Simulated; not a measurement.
# Yb2C2N6H6, PBE: a self-consistent calculation at fixed positions

Program: an electronic-structure code (development build), plane waves with its own PAW datasets. The cell is strained, with displaced atoms. It was generated, and needn't be a real material.

## Input

Lengths are in Å, energies in eV and positions fractional. Keys for the starting density, mixing and convergence are left out.

```yaml
crystal:
  lattice:
    - [2.615122, 4.52913, 0.001632]
    - [-2.611291, 4.526912, 0.004543]
    - [-0.003693, 0.004521, 6.644296]
  atoms:
    - { symbol: Yb, position: [0.005653, 0.995789, 0.004614] }
    - { symbol: Yb, position: [0.005848, 0.002558, 0.496866] }
    - { symbol: C, position: [0.329503, 0.335094, 0.249731] }
    - { symbol: C, position: [0.669494, 0.664193, 0.758308] }
    - { symbol: "N", position: [0.319836, 0.086358, 0.253619] }
    - { symbol: "N", position: [0.918785, 0.400338, 0.75432] }
    - { symbol: "N", position: [0.609418, 0.308919, 0.254749] }
    - { symbol: "N", position: [0.676093, 0.924302, 0.754472] }
    - { symbol: "N", position: [0.077382, 0.609953, 0.249628] }
    - { symbol: "N", position: [0.402716, 0.686426, 0.750978] }
    - { symbol: H, position: [0.529208, 0.909868, 0.257036] }
    - { symbol: H, position: [0.090915, 0.439516, 0.750337] }
    - { symbol: H, position: [0.565361, 0.52424, 0.246538] }
    - { symbol: H, position: [0.472949, 0.086406, 0.743644] }
    - { symbol: H, position: [0.907927, 0.56678, 0.248093] }
    - { symbol: H, position: [0.440741, 0.46974, 0.751166] }
kpoints:
  mp_grid: { grid: [4, 4, 3], shift: [0.0, 0.0, 0.0] }
magnetization:
  spin_polarized: false
scf:
  occupations: { method: fermi_dirac }
  lower_state_search: "off"
hamiltonian:
  pseudopotentials: { kind: paw }
  xc: pbe
basis:
  ecutwfc: 420
```

## Result

- Free energy: -30498.7239 eV per cell, -1906.1702 eV per atom (its zero depends on the PAW datasets)
- Energy extrapolated to zero smearing: -30498.6783 eV per cell
- Valence electrons: 92
- k-points at the start of the run: 26
- Spin: not polarised

Electrons near each atom are the smooth valence density's integral over a sphere (radii in Å: Yb 1.40, C 1.06, N 1.02, H 0.66). The spheres may overlap, only waves up to 11 Å⁻¹ are summed, and the values aren't ionic charges.

| Atom | Electrons |
|---|---|
| Yb 1 | 22.11 |
| Yb 2 | 22.11 |
| C 3 | 5.13 |
| C 4 | 5.24 |
| N 5 | 5.47 |
| N 6 | 5.44 |
| N 7 | 5.34 |
| N 8 | 5.42 |
| N 9 | 5.39 |
| N 10 | 5.41 |
| H 11 | 0.97 |
| H 12 | 0.98 |
| H 13 | 0.96 |
| H 14 | 1.06 |
| H 15 | 0.98 |
| H 16 | 0.93 |

Long-wave Fourier components of the smooth valence density, as its integral over the cell times exp(-iG·r), in electrons:

| h k l | d, Å | Re | Im |
|---|---|---|---|
| 0 0 1 | 6.644 | 0.20 | -1.04 |
| 1 0 0 | 4.528 | 32.3 | -1.06 |
| 1 1 0 | 4.528 | 32.1 | -1.17 |
| 0 1 0 | 4.525 | 32.7 | 0.13 |
| 1 1 1 | 3.744 | 9.75 | -0.39 |
| 0 1 1 | 3.743 | -9.66 | 0.04 |
| 1 0 -1 | 3.742 | 9.50 | 1.54 |
| 1 0 1 | 3.741 | -9.22 | -0.98 |
| 1 1 -1 | 3.739 | -10.0 | 1.70 |
| 0 1 -1 | 3.737 | 9.29 | 2.09 |
| 0 0 2 | 3.322 | 4.20 | 0.73 |
| 1 1 2 | 2.680 | 36.1 | -1.49 |
| 0 1 2 | 2.680 | 35.5 | -0.06 |
| 1 0 -2 | 2.679 | 36.0 | -0.78 |

This state isn't known to be the ground state.
